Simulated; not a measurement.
# C3Mo2Ho2, PBE: a self-consistent calculation at fixed positions

Program: an electronic-structure code (development build), plane waves with its own PAW datasets. The cell is strained, with displaced atoms. It was generated, and needn't be a real material.

## Input

Lengths are in Å, energies in eV and positions fractional. Keys for the starting density, mixing and convergence are left out.

```yaml
crystal:
  lattice:
    - [0.057478, 3.299824, -0.011588]
    - [5.897502, -1.54937, 0.077952]
    - [2.061379, 0.054452, -5.19152]
  atoms:
    - { symbol: C, position: [0.748588, 0.519416, 0.705684] }
    - { symbol: C, position: [0.228654, 0.468278, 0.270997] }
    - { symbol: C, position: [0.029547, 0.995734, 0.997338] }
    - { symbol: Mo, position: [0.155142, 0.355812, 0.636869], spin: 2.0 }
    - { symbol: Mo, position: [0.82766, 0.686705, 0.355516], spin: -2.0 }
    - { symbol: Ho, position: [0.426851, 0.798992, 0.845774], spin: 4.0 }
    - { symbol: Ho, position: [0.629255, 0.230352, 0.178266], spin: -4.0 }
kpoints:
  mp_grid: { grid: [6, 3, 4], shift: [0.0, 0.0, 0.0] }
magnetization:
  spin_polarized: true
scf:
  occupations: { method: fermi_dirac }
hamiltonian:
  pseudopotentials: { kind: paw }
  xc: pbe
basis:
  ecutwfc: 420
```

## Result

- Free energy: -33303.2753 eV per cell, -4757.6108 eV per atom (its zero depends on the PAW datasets)
- Energy extrapolated to zero smearing: -33303.1804 eV per cell
- Valence electrons: 82
- k-points at the start of the run: 38
- Spin: collinear
- Total spin moment of the cell: about -0.1 μB

Electrons near each atom are the smooth valence density's integral over a sphere (radii in Å: C 1.06, Mo 1.40, Ho 1.40). The spheres may overlap, only waves up to 11 Å⁻¹ are summed, and the values aren't ionic charges. The spin moments are the program's own, from other spheres that don't overlap.

| Atom | Electrons | Spin moment, μB |
|---|---|---|
| C 1 | 4.25 | 0.00 |
| C 2 | 4.04 | 0.00 |
| C 3 | 3.74 | -0.01 |
| Mo 4 | 13.37 | -0.01 |
| Mo 5 | 13.23 | 0.00 |
| Ho 6 | 19.08 | 3.74 |
| Ho 7 | 19.05 | -3.76 |

Long-wave Fourier components of the smooth valence density, as the integral over the cell of the density times exp(-iG·r), in electrons:

| h k l | d, Å | Re | Im |
|---|---|---|---|
| 0 1 0 | 5.533 | -7.29 | 0.70 |
| 0 0 1 | 5.216 | 5.53 | -1.76 |
| 0 1 1 | 4.732 | -0.07 | 2.06 |
| 0 1 -1 | 3.258 | 26.0 | 0.38 |
| 1 0 0 | 3.187 | -10.9 | 3.95 |
| 1 -1 0 | 3.136 | -10.3 | 2.71 |
| 0 2 1 | 2.913 | -23.4 | 7.19 |
| 1 0 1 | 2.864 | 5.33 | -1.38 |
| 1 -1 -1 | 2.807 | 7.92 | 0.49 |
| 0 1 2 | 2.772 | -27.6 | 7.74 |
| 0 2 0 | 2.766 | -22.9 | 6.48 |
| 0 0 2 | 2.608 | -15.9 | 1.17 |
| 1 0 -1 | 2.595 | -29.1 | 1.44 |
| 1 -1 1 | 2.583 | -29.2 | 0.95 |

This state isn't known to be the ground state. An open f shell has many self-consistent states, and a run often ends in a higher one.
